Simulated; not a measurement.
# B6Cr4, revPBE: a self-consistent calculation at fixed positions

Program: an electronic-structure code (development build), plane waves with its own PAW datasets. The cell is a slab in vacuum. It was generated, and needn't be a real material.

## Input

Lengths are in Å, energies in eV and positions fractional. Keys for the starting density, mixing and convergence are left out.

```yaml
crystal:
  lattice:
    - [18.446233, 0.0, 0.0]
    - [-0.242125, -3.118394, 0.0]
    - [0.0, 0.0, 12.611004]
  atoms:
    - { symbol: B, position: [0.47118, 0.494873, 0.055886] }
    - { symbol: B, position: [0.014283, 0.960932, 0.065873] }
    - { symbol: Cr, position: [0.295073, 0.00669, 0.00801] }
    - { symbol: Cr, position: [0.191726, 0.468609, 0.110182] }
    - { symbol: B, position: [0.659111, 0.49448, 0.102793] }
    - { symbol: B, position: [0.824768, 0.998014, 0.019219] }
    - { symbol: B, position: [0.378699, 0.504281, 0.031772] }
    - { symbol: B, position: [0.10827, 0.988363, 0.087437] }
    - { symbol: Cr, position: [0.563444, 0.979455, 0.075667] }
    - { symbol: Cr, position: [0.921843, 0.496329, 0.044038] }
kpoints:
  mp_grid: { grid: [1, 6, 1], shift: [0.0, 0.0, 0.0] }
magnetization:
  spin_polarized: false
scf:
  occupations: { method: fermi_dirac }
  lower_state_search: "off"
hamiltonian:
  pseudopotentials: { kind: paw }
  xc: revpbe
basis:
  ecutwfc: 420
```

## Result

- Free energy: -14438.7097 eV per cell, -1443.8710 eV per atom (its zero depends on the PAW datasets)
- Energy extrapolated to zero smearing: -14438.3016 eV per cell
- Valence electrons: 74
- k-points at the start of the run: 4
- Spin: not polarised

Electrons near each atom are the smooth valence density's integral over a sphere (radii in Å: B 1.15, Cr 1.40). The spheres may overlap, only waves up to 11 Å⁻¹ are summed, and the values aren't ionic charges.

| Atom | Electrons |
|---|---|
| B 1 | 2.51 |
| B 2 | 2.50 |
| Cr 3 | 13.02 |
| Cr 4 | 13.03 |
| B 5 | 2.07 |
| B 6 | 2.07 |
| B 7 | 2.61 |
| B 8 | 2.61 |
| Cr 9 | 12.97 |
| Cr 10 | 12.97 |

Long-wave Fourier components of the smooth valence density, as its integral over the cell times exp(-iG·r), in electrons:

| h k l | d, Å | Re | Im |
|---|---|---|---|
| 1 0 0 | 18.391 | 0.47 | -13.8 |
| 0 0 1 | 12.611 | 64.9 | -25.6 |
| 1 0 1 | 10.401 | -4.18 | -12.2 |
| 1 0 -1 | 10.401 | 4.66 | -11.0 |
| 2 0 0 | 9.195 | -1.13 | 0.06 |
| 2 0 1 | 7.430 | -8.75 | 2.62 |
| 2 0 -1 | 7.430 | 7.79 | 4.17 |
| 0 0 2 | 6.306 | 43.0 | -40.1 |
| 3 0 0 | 6.130 | -4.27 | 31.5 |
| 1 0 2 | 5.965 | -5.92 | -7.16 |
| 1 0 -2 | 5.965 | 5.55 | -5.77 |
| 3 0 1 | 5.513 | 8.70 | 35.4 |
| 3 0 -1 | 5.513 | -12.1 | 21.5 |
| 2 0 2 | 5.200 | -10.7 | 8.22 |

This state isn't known to be the ground state.
